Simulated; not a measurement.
# YbV2B2, PBE: a self-consistent calculation at fixed positions

Program: an electronic-structure code (development build), plane waves with its own PAW datasets. The cell is a known structure type with other elements put in, at an estimated volume. It was generated, and needn't be a real material.

## Input

Lengths are in Å, energies in eV and positions fractional. Keys for the starting density, mixing and convergence are left out.

```yaml
crystal:
  lattice:
    - [0.0, 3.59994527, 0.0]
    - [3.59994527, 0.0, 0.0]
    - [1.79997263, 1.79997263, -5.08515002]
  atoms:
    - { symbol: Yb, position: [0.0, 0.0, 0.0] }
    - { symbol: V, position: [0.75, 0.25, 0.5] }
    - { symbol: V, position: [0.25, 0.75, 0.5] }
    - { symbol: B, position: [0.375, 0.375, 0.25] }
    - { symbol: B, position: [0.625, 0.625, 0.75] }
kpoints:
  mp_grid: { grid: [5, 5, 4], shift: [0.0, 0.0, 0.5] }
magnetization:
  spin_polarized: false
scf:
  occupations: { method: fermi_dirac }
hamiltonian:
  pseudopotentials: { kind: paw }
  xc: pbe
basis:
  ecutwfc: 420
```

## Result

- Free energy: -19932.4933 eV per cell, -3986.4987 eV per atom (its zero depends on the PAW datasets)
- Energy extrapolated to zero smearing: -19932.3801 eV per cell
- Valence electrons: 56
- k-points at the start of the run: 30
- Spin: not polarised

Electrons near each atom are the smooth valence density's integral over a sphere (radii in Å: Yb 1.40, V 1.40, B 1.15). The spheres may overlap, only waves up to 11 Å⁻¹ are summed, and the values aren't ionic charges.

| Atom | Electrons |
|---|---|
| Yb 1 | 22.09 |
| V 2 | 12.73 |
| V 3 | 12.73 |
| B 4 | 2.86 |
| B 5 | 2.86 |

Long-wave Fourier components of the smooth valence density, as its integral over the cell times exp(-iG·r), in electrons:

| h k l | d, Å | Re | Im |
|---|---|---|---|
| 0 0 1 | 5.085 | -1.38 | 0.00 |
| 0 1 0 | 3.394 | 15.2 | 0.00 |
| 0 1 1 | 3.394 | 15.2 | 0.00 |
| 1 0 0 | 3.394 | 15.2 | 0.00 |
| 1 0 1 | 3.394 | 15.2 | 0.00 |
| 1 -1 0 | 2.546 | 2.18 | 0.00 |
| 1 1 1 | 2.546 | 2.18 | 0.00 |
| 0 0 2 | 2.543 | 27.1 | 0.00 |
| 0 1 2 | 2.468 | 15.8 | 0.00 |
| 0 1 -1 | 2.468 | 15.8 | 0.00 |
| 1 0 2 | 2.468 | 15.8 | 0.00 |
| 1 0 -1 | 2.468 | 15.8 | 0.00 |
| 1 1 0 | 2.276 | 26.4 | 0.00 |
| 1 1 2 | 2.276 | 26.4 | 0.00 |

This state isn't known to be the ground state.
